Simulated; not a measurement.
# Sn8O23PBa8, r2SCAN: a self-consistent calculation at fixed positions

Program: an electronic-structure code (development build), plane waves with its own PAW datasets. The cell is a crystal's, with a point defect. It was generated, and needn't be a real material.

## Input

Lengths are in Å, energies in eV and positions fractional. Keys for the starting density, mixing and convergence are left out.

```yaml
crystal:
  lattice:
    - [8.29001315, 0.0, 0.0]
    - [0.0, 8.29001315, 0.0]
    - [0.0, 0.0, 8.29001315]
  atoms:
    - { symbol: Sn, position: [0.0, 0.0, 0.0] }
    - { symbol: Sn, position: [0.0, 0.0, 0.5] }
    - { symbol: Sn, position: [0.0, 0.5, 0.0] }
    - { symbol: Sn, position: [0.0, 0.5, 0.5] }
    - { symbol: Sn, position: [0.5, 0.0, 0.0] }
    - { symbol: Sn, position: [0.5, 0.0, 0.5] }
    - { symbol: Sn, position: [0.5, 0.5, 0.01307908] }
    - { symbol: Sn, position: [0.5, 0.5, 0.48692092] }
    - { symbol: O, position: [0.25, 0.0, 0.0] }
    - { symbol: O, position: [0.25, 0.0, 0.5] }
    - { symbol: O, position: [0.25, 0.5, 0.0] }
    - { symbol: O, position: [0.25, 0.5, 0.5] }
    - { symbol: O, position: [0.75, 0.0, 0.0] }
    - { symbol: O, position: [0.75, 0.0, 0.5] }
    - { symbol: O, position: [0.75, 0.5, 0.0] }
    - { symbol: O, position: [0.75, 0.5, 0.5] }
    - { symbol: O, position: [0.0, 0.25, 0.0] }
    - { symbol: O, position: [0.0, 0.25, 0.5] }
    - { symbol: O, position: [0.0, 0.75, 0.0] }
    - { symbol: O, position: [0.0, 0.75, 0.5] }
    - { symbol: O, position: [0.5, 0.25, 0.0] }
    - { symbol: O, position: [0.5, 0.25, 0.5] }
    - { symbol: O, position: [0.5, 0.75, 0.0] }
    - { symbol: O, position: [0.5, 0.75, 0.5] }
    - { symbol: O, position: [0.0, 0.0, 0.25] }
    - { symbol: O, position: [0.0, 0.0, 0.75] }
    - { symbol: O, position: [0.0, 0.5, 0.25] }
    - { symbol: O, position: [0.0, 0.5, 0.75] }
    - { symbol: O, position: [0.5, 0.0, 0.25] }
    - { symbol: O, position: [0.5, 0.0, 0.75] }
    - { symbol: O, position: [0.5, 0.5, 0.25] }
    - { symbol: P, position: [0.5, 0.5, 0.75], spin: 1.0 }
    - { symbol: Ba, position: [0.25, 0.25, 0.25] }
    - { symbol: Ba, position: [0.25, 0.25, 0.75] }
    - { symbol: Ba, position: [0.25, 0.75, 0.25] }
    - { symbol: Ba, position: [0.25, 0.75, 0.75] }
    - { symbol: Ba, position: [0.75, 0.25, 0.25] }
    - { symbol: Ba, position: [0.75, 0.25, 0.75] }
    - { symbol: Ba, position: [0.75, 0.75, 0.25] }
    - { symbol: Ba, position: [0.75, 0.75, 0.75] }
kpoints:
  mp_grid: { grid: [2, 2, 2], shift: [0.0, 0.0, 0.0] }
magnetization:
  spin_polarized: true
scf:
  occupations: { method: fermi_dirac }
hamiltonian:
  pseudopotentials: { kind: paw }
  xc: r2scan
basis:
  ecutwfc: 500
```

## Result

- Free energy: -109891.2821 eV per cell, -2747.2821 eV per atom (its zero depends on the PAW datasets)
- Energy extrapolated to zero smearing: -109891.2184 eV per cell
- Valence electrons: 335
- k-points at the start of the run: 6
- Spin: collinear

Electrons near each atom are the smooth valence density's integral over a sphere (radii in Å: Sn 1.40, O 0.95, P 1.39, Ba 1.40). The spheres may overlap, only waves up to 11 Å⁻¹ are summed, and the values aren't ionic charges. The spin moments are the program's own, from other spheres that don't overlap.

| Atom | Electrons | Spin moment, μB |
|---|---|---|
| Sn 1 | 12.62 | 0.00 |
| Sn 2 | 12.62 | 0.00 |
| Sn 3 | 12.63 | 0.00 |
| Sn 4 | 12.63 | 0.00 |
| Sn 5 | 12.63 | 0.00 |
| Sn 6 | 12.63 | 0.00 |
| Sn 7 | 12.95 | 0.00 |
| Sn 8 | 12.95 | 0.00 |
| O 9 | 5.75 | 0.00 |
| O 10 | 5.75 | 0.00 |
| O 11 | 5.75 | 0.03 |
| O 12 | 5.75 | 0.03 |
| O 13 | 5.75 | 0.00 |
| O 14 | 5.75 | 0.00 |
| O 15 | 5.75 | 0.03 |
| O 16 | 5.75 | 0.03 |
| O 17 | 5.75 | 0.00 |
| O 18 | 5.75 | 0.00 |
| O 19 | 5.75 | 0.00 |
| O 20 | 5.75 | 0.00 |
| O 21 | 5.75 | 0.03 |
| O 22 | 5.75 | 0.03 |
| O 23 | 5.75 | 0.03 |
| O 24 | 5.75 | 0.03 |
| O 25 | 5.75 | 0.00 |
| O 26 | 5.75 | 0.03 |
| O 27 | 5.75 | 0.01 |
| O 28 | 5.75 | 0.00 |
| O 29 | 5.75 | 0.01 |
| O 30 | 5.75 | 0.00 |
| O 31 | 5.84 | 0.00 |
| P 32 | 5.28 | 0.31 |
| Ba 33 | 7.37 | 0.00 |
| Ba 34 | 7.40 | 0.01 |
| Ba 35 | 7.37 | 0.00 |
| Ba 36 | 7.40 | 0.01 |
| Ba 37 | 7.37 | 0.00 |
| Ba 38 | 7.40 | 0.01 |
| Ba 39 | 7.37 | 0.00 |
| Ba 40 | 7.40 | 0.01 |

Long-wave Fourier components of the smooth valence density, as its integral over the cell times exp(-iG·r), in electrons:

| h k l | d, Å | Re | Im |
|---|---|---|---|
| 0 0 1 | 8.290 | 0.00 | -3.39 |
| 0 1 0 | 8.290 | 1.43 | 0.00 |
| 1 0 0 | 8.290 | 1.43 | 0.00 |
| 0 1 1 | 5.862 | 0.00 | 3.57 |
| 0 1 -1 | 5.862 | 0.00 | -3.57 |
| 1 0 1 | 5.862 | 0.00 | 3.57 |
| 1 0 -1 | 5.862 | 0.00 | -3.57 |
| 1 1 0 | 5.862 | -1.74 | 0.00 |
| 1 -1 0 | 5.862 | -1.74 | 0.00 |
| 1 1 1 | 4.786 | 0.00 | -3.65 |
| 1 1 -1 | 4.786 | 0.00 | 3.65 |
| 1 -1 1 | 4.786 | 0.00 | -3.65 |
| 1 -1 -1 | 4.786 | 0.00 | 3.65 |
| 0 0 2 | 4.145 | 80.5 | 0.00 |

This state isn't known to be the ground state.
